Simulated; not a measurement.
# Gd3NIn, r2SCAN: a self-consistent calculation at fixed positions

Program: an electronic-structure code (development build), plane waves with its own PAW datasets. The cell matches entry 1533897 of the Crystallography Open Database, at 0.997 times its volume per atom.

## Input

Lengths are in Å, energies in eV and positions fractional. Keys for the starting density, mixing and convergence are left out.

```yaml
crystal:
  lattice:
    - [4.85736378, 0.0, 0.0]
    - [0.0, 4.85736378, 0.0]
    - [0.0, 0.0, 4.85736378]
  atoms:
    - { symbol: Gd, position: [0.5, 0.5, 0.0] }
    - { symbol: Gd, position: [0.0, 0.5, 0.5] }
    - { symbol: Gd, position: [0.5, 0.0, 0.5] }
    - { symbol: "N", position: [0.5, 0.5, 0.5] }
    - { symbol: In, position: [0.0, 0.0, 0.0] }
kpoints:
  mp_grid: { grid: [4, 4, 4], shift: [0.0, 0.0, 0.0] }
magnetization:
  spin_polarized: false
scf:
  occupations: { method: fermi_dirac }
  lower_state_search: "off"
hamiltonian:
  pseudopotentials: { kind: paw }
  xc: r2scan
basis:
  ecutwfc: 500
```

## Result

- Free energy: -34015.2862 eV per cell, -6803.0572 eV per atom (its zero depends on the PAW datasets)
- Energy extrapolated to zero smearing: -34015.0399 eV per cell
- Valence electrons: 72
- k-points at the start of the run: 10
- Spin: not polarised

Electrons near each atom are the smooth valence density's integral over a sphere (radii in Å: Gd 1.40, N 1.02, In 1.40). The spheres may overlap, only waves up to 11 Å⁻¹ are summed, and the values aren't ionic charges.

| Atom | Electrons |
|---|---|
| Gd 1 | 15.90 |
| Gd 2 | 15.90 |
| Gd 3 | 15.90 |
| N 4 | 4.90 |
| In 5 | 11.58 |

Long-wave Fourier components of the smooth valence density, as its integral over the cell times exp(-iG·r), in electrons:

| h k l | d, Å | Re | Im |
|---|---|---|---|
| 0 0 1 | 4.857 | -8.17 | 0.00 |
| 0 1 0 | 4.857 | -8.17 | 0.00 |
| 1 0 0 | 4.857 | -8.17 | 0.00 |
| 0 1 1 | 3.435 | 0.73 | 0.00 |
| 0 1 -1 | 3.435 | 0.73 | 0.00 |
| 1 0 1 | 3.435 | 0.73 | 0.00 |
| 1 0 -1 | 3.435 | 0.73 | 0.00 |
| 1 1 0 | 3.435 | 0.73 | 0.00 |
| 1 -1 0 | 3.435 | 0.73 | 0.00 |
| 1 1 1 | 2.804 | 33.4 | 0.00 |
| 1 1 -1 | 2.804 | 33.4 | 0.00 |
| 1 -1 1 | 2.804 | 33.4 | 0.00 |
| 1 -1 -1 | 2.804 | 33.4 | 0.00 |
| 0 0 2 | 2.429 | 34.6 | 0.00 |

A later search on this cell and these settings reached a state 233 meV per atom lower, so the state above isn't the ground state.
